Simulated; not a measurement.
# O6As2B2, a composed functional: a self-consistent calculation at fixed positions

Program: an electronic-structure code (development build), plane waves with its own PAW datasets. The cell is a known structure type with other elements put in, at an estimated volume. It was generated, and needn't be a real material.

## Input

Lengths are in Å, energies in eV and positions fractional. Keys for the starting density, mixing and convergence are left out.

```yaml
crystal:
  lattice:
    - [2.465848, 4.270973, 0.0]
    - [-2.465848, 4.270973, 0.0]
    - [0.0, -2.847312, 5.259782]
  atoms:
    - { symbol: O, position: [0.95163, 0.25, 0.75] }
    - { symbol: O, position: [0.54837, 0.95163, 0.75] }
    - { symbol: O, position: [0.25, 0.54837, 0.75] }
    - { symbol: O, position: [0.04837, 0.75, 0.25] }
    - { symbol: O, position: [0.45163, 0.04837, 0.25] }
    - { symbol: O, position: [0.75, 0.45163, 0.25] }
    - { symbol: As, position: [0.0, 0.0, 0.0] }
    - { symbol: As, position: [0.5, 0.5, 0.5] }
    - { symbol: B, position: [0.25, 0.25, 0.75] }
    - { symbol: B, position: [0.75, 0.75, 0.25] }
kpoints:
  mp_grid: { grid: [3, 3, 2], shift: [0, 0, 0] }
magnetization:
  spin_polarized: false
scf:
  occupations: { method: gaussian, width: 0.1156 }
hamiltonian:
  pseudopotentials: { kind: paw }
  xc:
    exchange: pbe
    correlation: pbe
    exx: { coeff: 0.313, omega: 0.297 }
basis:
  ecutwfc: 420
```

## Result

The hybrid ran on the mesh above. Its free energy and density were then corrected to a 5×5×4 mesh, by adding the change that a PBE run showed between the two meshes.

- Free energy: -13428.6554 eV per cell, -1342.8655 eV per atom (its zero depends on the PAW datasets)
- Valence electrons: 72
- k-points at the start of the run: 8
- Spin: not polarised

Electrons near each atom are the smooth valence density's integral over a sphere (radii in Å: O 0.95, As 1.40, B 1.15). The spheres may overlap, only waves up to 11 Å⁻¹ are summed, and the values aren't ionic charges.

| Atom | Electrons |
|---|---|
| O 1 | 5.79 |
| O 2 | 5.79 |
| O 3 | 5.79 |
| O 4 | 5.79 |
| O 5 | 5.79 |
| O 6 | 5.79 |
| As 7 | 13.63 |
| As 8 | 13.63 |
| B 9 | 4.19 |
| B 10 | 4.19 |

Long-wave Fourier components of the smooth valence density, as its integral over the cell times exp(-iG·r), in electrons:

| h k l | d, Å | Re | Im |
|---|---|---|---|
| 0 1 -1 | 3.756 | 15.0 | 0.00 |
| 1 1 0 | 3.756 | 15.0 | 0.00 |
| 1 0 -1 | 3.756 | 15.0 | 0.00 |
| 0 1 1 | 2.898 | 24.8 | 0.00 |
| 1 0 1 | 2.898 | 24.8 | 0.00 |
| 1 1 -2 | 2.898 | 24.8 | 0.00 |
| 0 0 2 | 2.630 | -8.36 | 0.00 |
| 1 2 -1 | 2.466 | 7.63 | 0.00 |
| 1 -1 0 | 2.466 | 7.63 | 0.00 |
| 2 1 -1 | 2.466 | 7.63 | 0.00 |
| 1 2 0 | 2.233 | -17.3 | 0.00 |
| 1 2 -2 | 2.233 | 17.3 | 0.00 |
| 1 -1 1 | 2.233 | -17.3 | 0.00 |
| 1 -1 -1 | 2.233 | 17.3 | 0.00 |

This state isn't known to be the ground state.
